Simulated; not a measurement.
# Tm2Ge4, PBE: a self-consistent calculation at fixed positions

Program: an electronic-structure code (development build), plane waves with its own PAW datasets. The cell matches entry 4001134 of the Crystallography Open Database, at 1.015 times its volume per atom.

## Input

Lengths are in Å, energies in eV and positions fractional. Keys for the starting density, mixing and convergence are left out.

```yaml
crystal:
  lattice:
    - [2.00836421, 7.89829298, 0.0]
    - [2.00836421, -7.89829298, 0.0]
    - [0.0, 0.0, -3.87945419]
  atoms:
    - { symbol: Tm, position: [0.10358, 0.89642, 0.75], spin: 2.0 }
    - { symbol: Tm, position: [0.89642, 0.10358, 0.25], spin: 2.0 }
    - { symbol: Ge, position: [0.7473, 0.2527, 0.75], spin: 0.0 }
    - { symbol: Ge, position: [0.2527, 0.7473, 0.25], spin: 0.0 }
    - { symbol: Ge, position: [0.44727, 0.55273, 0.75], spin: 0.0 }
    - { symbol: Ge, position: [0.55273, 0.44727, 0.25], spin: 0.0 }
kpoints:
  mp_grid: { grid: [5, 5, 5], shift: [0.5, 0.5, 0.0] }
magnetization:
  spin_polarized: true
scf:
  occupations: { method: gaussian, width: 0.0689 }
hamiltonian:
  pseudopotentials: { kind: paw }
  xc: pbe
basis:
  ecutwfc: 420
```

## Result

- Free energy: -43005.7297 eV per cell, -7167.6216 eV per atom (its zero depends on the PAW datasets)
- Energy extrapolated to zero smearing: -43005.7134 eV per cell
- Valence electrons: 102
- k-points at the start of the run: 63 (the crystal's symmetry wasn't imposed)
- Spin: collinear
- Total spin moment of the cell: about 2.9 μB

Electrons near each atom are the smooth valence density's integral over a sphere (radii in Å: Tm 1.40, Ge 1.40). The spheres may overlap, only waves up to 11 Å⁻¹ are summed, and the values aren't ionic charges. The spin moments are the program's own, from other spheres that don't overlap.

| Atom | Electrons | Spin moment, μB |
|---|---|---|
| Tm 1 | 20.91 | 1.45 |
| Tm 2 | 20.91 | 1.45 |
| Ge 3 | 12.84 | -0.01 |
| Ge 4 | 12.84 | -0.01 |
| Ge 5 | 13.09 | -0.01 |
| Ge 6 | 13.09 | -0.01 |

Long-wave Fourier components of the smooth valence density, as its integral over the cell times exp(-iG·r), in electrons:

| h k l | d, Å | Re | Im |
|---|---|---|---|
| 1 -1 0 | 7.898 | 5.88 | 0.00 |
| 2 -2 0 | 3.949 | -3.54 | 0.00 |
| 0 1 0 | 3.893 | 7.30 | 0.00 |
| 1 0 0 | 3.893 | 7.29 | 0.00 |
| 1 -1 1 | 3.482 | 20.5 | 0.00 |
| 1 -1 -1 | 3.482 | -20.5 | 0.00 |
| 1 -2 0 | 3.194 | -22.0 | 0.00 |
| 2 -1 0 | 3.194 | -22.0 | 0.00 |
| 2 -2 1 | 2.768 | -3.86 | 0.00 |
| 2 -2 -1 | 2.768 | 3.86 | 0.00 |
| 0 1 1 | 2.748 | -5.65 | 0.00 |
| 0 1 -1 | 2.748 | 5.65 | 0.00 |
| 1 0 1 | 2.748 | 5.66 | 0.00 |
| 1 0 -1 | 2.748 | -5.66 | 0.00 |

This state isn't known to be the ground state. An open f shell has many self-consistent states, and a run often ends in a higher one.
